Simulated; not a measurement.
# FeF3, PBE +U: a self-consistent calculation at fixed positions

Program: an electronic-structure code (development build), plane waves with its own PAW datasets. The cell is a known structure type with other elements put in, at an estimated volume. It was generated, and needn't be a real material.

## Input

Lengths are in Å, energies in eV and positions fractional. Keys for the starting density, mixing and convergence are left out.

```yaml
crystal:
  lattice:
    - [3.93818012, 0.0, 0.0]
    - [0.0, 3.93818012, 0.0]
    - [0.0, 0.0, 3.93818012]
  atoms:
    - { symbol: Fe, position: [0.0, 0.0, 0.0], spin: 5.0 }
    - { symbol: F, position: [0.5, 0.0, 0.0] }
    - { symbol: F, position: [0.0, 0.5, 0.0] }
    - { symbol: F, position: [0.0, 0.0, 0.5] }
kpoints:
  mp_grid: { grid: [5, 5, 5], shift: [0.5, 0.5, 0.5] }
magnetization:
  spin_polarized: true
scf:
  occupations: { method: fermi_dirac, width: 0.0247 }
hamiltonian:
  pseudopotentials: { kind: paw }
  xc: pbe
  hubbard:
    projectors: all-electron-ortho-atomic
    sites: [{ species: Fe, l: d, u_eff: 6.23 }]
basis:
  ecutwfc: 420
```

## Result

- Free energy: -6903.8751 eV per cell, -1725.9688 eV per atom (its zero depends on the PAW datasets)
- Energy extrapolated to zero smearing: -6903.8751 eV per cell
- Valence electrons: 37
- k-points at the start of the run: 10
- Spin: collinear
- Total spin moment of the cell: about 5.0 μB

Electrons near each atom are the smooth valence density's integral over a sphere (radii in Å: Fe 1.40, F 0.96). The spheres may overlap, only waves up to 11 Å⁻¹ are summed, and the values aren't ionic charges. The spin moments are the program's own, from other spheres that don't overlap.

| Atom | Electrons | Spin moment, μB |
|---|---|---|
| Fe 1 | 15.50 | 4.17 |
| F 2 | 6.74 | 0.14 |
| F 3 | 6.74 | 0.14 |
| F 4 | 6.74 | 0.14 |

Eigenvalues of the Hubbard occupation matrices (spin up; spin down):

- Fe 1 3d: 0.99 0.99 0.99 0.99 0.99; 0.07 0.07 0.07 0.17 0.17

Long-wave Fourier components of the smooth valence density, as its integral over the cell times exp(-iG·r), in electrons:

| h k l | d, Å | Re | Im |
|---|---|---|---|
| 0 0 1 | 3.938 | 18.5 | 0.00 |
| 0 1 0 | 3.938 | 18.5 | 0.00 |
| 1 0 0 | 3.938 | 18.5 | 0.00 |
| 0 1 1 | 2.785 | 5.25 | 0.00 |
| 0 1 -1 | 2.785 | 5.25 | 0.00 |
| 1 0 1 | 2.785 | 5.25 | 0.00 |
| 1 0 -1 | 2.785 | 5.25 | 0.00 |
| 1 1 0 | 2.785 | 5.25 | 0.00 |
| 1 -1 0 | 2.785 | 5.25 | 0.00 |
| 1 1 1 | 2.274 | -4.34 | 0.00 |
| 1 1 -1 | 2.274 | -4.34 | 0.00 |
| 1 -1 1 | 2.274 | -4.34 | 0.00 |
| 1 -1 -1 | 2.274 | -4.34 | 0.00 |
| 0 0 2 | 1.969 | 20.0 | 0.00 |

This state isn't known to be the ground state.
